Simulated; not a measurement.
# Mn3Rh, PBEsol +U with spin-orbit coupling: a self-consistent calculation at fixed positions

Program: an electronic-structure code (development build), plane waves with its own PAW datasets. The cell is strained, with displaced atoms. It was generated, and needn't be a real material.

## Input

Lengths are in Å, energies in eV and positions fractional. Keys for the starting density, mixing and convergence are left out.

```yaml
crystal:
  lattice:
    - [3.782191, -0.001396, 0.023454]
    - [-0.001396, 3.676866, 0.02999]
    - [0.023454, 0.02999, 3.761815]
  atoms:
    - { symbol: Mn, position: [0.976789, 0.505043, 0.495455], spin: 4.5, spin_axis: [0.94885, -0.31062, -0.05663] }
    - { symbol: Mn, position: [0.531393, 0.024282, 0.456583], spin: 4.5, spin_axis: [0.94885, -0.31062, -0.05663] }
    - { symbol: Mn, position: [0.488322, 0.526533, 0.035228], spin: 4.5, spin_axis: [0.94885, -0.31062, -0.05663] }
    - { symbol: Rh, position: [0.002391, 0.991066, 0.009764], spin: 1, spin_axis: [0.94885, -0.31062, -0.05663] }
kpoints:
  mp_grid: { grid: [5, 5, 5], shift: [0.5, 0.5, 0.5] }
magnetization:
  noncollinear: true
  spin_orbit: true
scf:
  occupations: { method: fermi_dirac, width: 0.036 }
hamiltonian:
  pseudopotentials: { kind: paw_fr }
  xc: pbesol
  hubbard:
    projectors: all-electron-ortho-atomic
    sites:
      - { species: Mn, l: d, u: 4.44, j: 0.43 }
      - { species: Rh, l: d, u: 2.73, j: 0.72 }
basis:
  ecutwfc: 420
```

## Result

- Free energy: -17939.6586 eV per cell, -4484.9146 eV per atom (its zero depends on the PAW datasets)
- Energy extrapolated to zero smearing: -17939.6575 eV per cell
- Valence electrons: 62
- k-points at the start of the run: 125
- Spin: spinor wavefunctions
- Total spin moment of the cell: about (-0.1, 0.8, 0.2) μB

Electrons near each atom are the smooth valence density's integral over a sphere (radii in Å: Mn 1.40, Rh 1.40). The spheres may overlap, only waves up to 11 Å⁻¹ are summed, and the values aren't ionic charges. The spin moments are the program's own, under a smooth weight round each atom that overlaps its neighbours', so an atom can show some of a neighbour's spin and they needn't add up to the total.

| Atom | Electrons | Spin moment (x, y, z), μB |
|---|---|---|
| Mn 1 | 14.64 | -2.15, 2.36, 1.93 |
| Mn 2 | 14.70 | -0.47, -3.65, 0.04 |
| Mn 3 | 14.67 | 2.51, 2.01, -1.82 |
| Rh 4 | 16.70 | 0.00, 0.04, 0.01 |

Eigenvalues of the Hubbard occupation matrices (spin and orbital together):

- Mn 1 3d: 0.10 0.11 0.13 0.14 0.15 0.96 0.96 0.97 0.97 0.98
- Mn 2 3d: 0.10 0.12 0.13 0.14 0.15 0.95 0.96 0.96 0.97 0.98
- Mn 3 3d: 0.10 0.12 0.13 0.15 0.15 0.95 0.96 0.97 0.97 0.98
- Rh 4 4d: 0.81 0.82 0.83 0.84 0.88 0.89 0.89 0.90 0.90 0.95

Long-wave Fourier components of the smooth valence density, as the integral over the cell of the density times exp(-iG·r), in electrons:

| h k l | d, Å | Re | Im |
|---|---|---|---|
| 1 0 0 | 3.782 | 1.14 | 2.96 |
| 0 0 1 | 3.761 | 1.12 | -6.85 |
| 0 1 0 | 3.676 | 0.95 | 1.23 |
| 1 0 1 | 2.684 | 0.31 | -0.27 |
| 0 1 1 | 2.651 | 0.85 | 2.39 |
| 1 0 -1 | 2.651 | -0.50 | -7.76 |
| 1 -1 0 | 2.637 | -0.09 | 0.32 |
| 1 1 0 | 2.635 | 0.65 | 1.69 |
| 0 1 -1 | 2.608 | 0.79 | 3.92 |
| 1 1 1 | 2.179 | 31.3 | -2.13 |
| 1 -1 -1 | 2.162 | 30.2 | 2.20 |
| 1 -1 1 | 2.156 | 31.0 | 2.62 |
| 1 1 -1 | 2.138 | 29.5 | -2.18 |
| 2 0 0 | 1.891 | 26.3 | 0.17 |

This state isn't known to be the ground state.
